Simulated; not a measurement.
# V2Br4F4, revPBE: a self-consistent calculation at fixed positions

Program: an electronic-structure code (development build), plane waves with its own PAW datasets. The cell is a known structure type with other elements put in, at an estimated volume. It was generated, and needn't be a real material.

## Input

Lengths are in Å, energies in eV and positions fractional. Keys for the starting density, mixing and convergence are left out.

```yaml
crystal:
  lattice:
    - [6.13705442, 0.0, 0.0]
    - [3.06852721, -5.37844371, 0.0]
    - [2.42524168, 0.0, -6.05741706]
  atoms:
    - { symbol: V, position: [0.12712, 0.74576, 0.0] }
    - { symbol: V, position: [0.87288, 0.25424, 0.0] }
    - { symbol: Br, position: [0.98577, 0.5841, 0.76765] }
    - { symbol: Br, position: [0.43013, 0.5841, 0.23235] }
    - { symbol: Br, position: [0.01423, 0.4159, 0.23235] }
    - { symbol: Br, position: [0.56987, 0.4159, 0.76765] }
    - { symbol: F, position: [0.8566, 0.0, 0.3304] }
    - { symbol: F, position: [0.1434, 0.0, 0.6696] }
    - { symbol: F, position: [0.65187, 0.0, 0.1345] }
    - { symbol: F, position: [0.34813, 0.0, 0.8655] }
kpoints:
  mp_grid: { grid: [4, 4, 3], shift: [0.0, 0.0, 0.0] }
magnetization:
  spin_polarized: false
scf:
  occupations: { method: fermi_dirac }
  lower_state_search: "off"
hamiltonian:
  pseudopotentials: { kind: paw }
  xc: revpbe
basis:
  ecutwfc: 420
```

## Result

- Free energy: -20220.4140 eV per cell, -2022.0414 eV per atom (its zero depends on the PAW datasets)
- Energy extrapolated to zero smearing: -20220.3557 eV per cell
- Valence electrons: 82
- k-points at the start of the run: 17
- Spin: not polarised

Electrons near each atom are the smooth valence density's integral over a sphere (radii in Å: V 1.40, Br 1.40, F 0.96). The spheres may overlap, only waves up to 11 Å⁻¹ are summed, and the values aren't ionic charges.

| Atom | Electrons |
|---|---|
| V 1 | 11.81 |
| V 2 | 11.81 |
| Br 3 | 6.04 |
| Br 4 | 6.04 |
| Br 5 | 6.04 |
| Br 6 | 6.04 |
| F 7 | 6.56 |
| F 8 | 6.56 |
| F 9 | 6.57 |
| F 10 | 6.57 |

Long-wave Fourier components of the smooth valence density, as its integral over the cell times exp(-iG·r), in electrons:

| h k l | d, Å | Re | Im |
|---|---|---|---|
| 0 0 1 | 6.057 | 27.3 | 0.00 |
| 0 1 0 | 5.378 | 7.67 | 0.00 |
| 1 0 0 | 5.035 | 16.0 | 0.00 |
| 1 1 0 | 5.035 | 16.0 | 0.00 |
| 1 0 1 | 4.705 | 17.4 | 0.00 |
| 1 1 1 | 4.705 | 17.4 | 0.00 |
| 0 1 1 | 4.022 | -0.14 | 0.00 |
| 0 1 -1 | 4.022 | -0.14 | 0.00 |
| 1 0 -1 | 3.366 | -7.08 | 0.00 |
| 1 1 -1 | 3.366 | -7.08 | 0.00 |
| 1 0 2 | 3.080 | 9.08 | 0.00 |
| 1 1 2 | 3.080 | 9.08 | 0.00 |
| 2 1 1 | 3.051 | 11.7 | 0.00 |
| 1 2 0 | 3.035 | -13.0 | 0.00 |

This state isn't known to be the ground state.
